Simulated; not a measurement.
# Na2O8V2Gd2, LDA: a self-consistent calculation at fixed positions

Program: an electronic-structure code (development build), plane waves with its own PAW datasets. The cell is a known structure type with other elements put in, at an estimated volume. It was generated, and needn't be a real material.

## Input

Lengths are in Å, energies in eV and positions fractional. Keys for the starting density, mixing and convergence are left out.

```yaml
crystal:
  lattice:
    - [2.972455, 4.694552, 0.0]
    - [2.972455, -4.694552, 0.0]
    - [0.0, 0.0, -7.227226]
  atoms:
    - { symbol: Na, position: [0.5, 0.5, 0.0] }
    - { symbol: Na, position: [0.5, 0.5, 0.5] }
    - { symbol: O, position: [0.25, 0.75, 0.44] }
    - { symbol: O, position: [0.75, 0.25, 0.94] }
    - { symbol: O, position: [0.75, 0.25, 0.56] }
    - { symbol: O, position: [0.25, 0.75, 0.06] }
    - { symbol: O, position: [0.71, 0.82, 0.75] }
    - { symbol: O, position: [0.29, 0.18, 0.25] }
    - { symbol: O, position: [0.82, 0.71, 0.25] }
    - { symbol: O, position: [0.18, 0.29, 0.75] }
    - { symbol: V, position: [0.848, 0.152, 0.75] }
    - { symbol: V, position: [0.152, 0.848, 0.25] }
    - { symbol: Gd, position: [0.17, 0.83, 0.75] }
    - { symbol: Gd, position: [0.83, 0.17, 0.25] }
kpoints:
  mp_grid: { grid: [4, 4, 3], shift: [0.5, 0.5, 0.5] }
magnetization:
  spin_polarized: false
scf:
  occupations: { method: fermi_dirac, width: 0.012 }
  lower_state_search: "off"
hamiltonian:
  pseudopotentials: { kind: paw }
  xc: lda
basis:
  ecutwfc: 420
```

## Result

- Free energy: -31349.6574 eV per cell, -2239.2612 eV per atom (its zero depends on the PAW datasets)
- Energy extrapolated to zero smearing: -31349.5992 eV per cell
- Valence electrons: 128
- k-points at the start of the run: 12
- Spin: not polarised

Electrons near each atom are the smooth valence density's integral over a sphere (radii in Å: Na 1.40, O 0.95, V 1.40, Gd 1.40). The spheres may overlap, only waves up to 11 Å⁻¹ are summed, and the values aren't ionic charges.

| Atom | Electrons |
|---|---|
| Na 1 | 8.38 |
| Na 2 | 8.38 |
| O 3 | 5.75 |
| O 4 | 5.75 |
| O 5 | 5.75 |
| O 6 | 5.75 |
| O 7 | 5.72 |
| O 8 | 5.72 |
| O 9 | 5.72 |
| O 10 | 5.72 |
| V 11 | 15.78 |
| V 12 | 15.78 |
| Gd 13 | 15.85 |
| Gd 14 | 15.85 |

Long-wave Fourier components of the smooth valence density, as its integral over the cell times exp(-iG·r), in electrons:

| h k l | d, Å | Re | Im |
|---|---|---|---|
| 0 1 0 | 5.023 | 12.4 | 0.00 |
| 1 0 0 | 5.023 | 12.4 | 0.00 |
| 1 -1 0 | 4.695 | -11.4 | 0.00 |
| 0 1 1 | 4.125 | 1.52 | 0.00 |
| 0 1 -1 | 4.125 | -1.52 | 0.00 |
| 1 0 1 | 4.125 | -1.52 | 0.00 |
| 1 0 -1 | 4.125 | 1.52 | 0.00 |
| 1 -1 1 | 3.937 | -9.79 | 0.00 |
| 1 -1 -1 | 3.937 | 9.79 | 0.00 |
| 0 0 2 | 3.614 | -33.7 | 0.00 |
| 1 1 0 | 2.973 | 51.2 | 0.00 |
| 0 1 2 | 2.933 | -34.3 | 0.00 |
| 0 1 -2 | 2.933 | -34.3 | 0.00 |
| 1 0 2 | 2.933 | -34.3 | 0.00 |

This state isn't known to be the ground state.
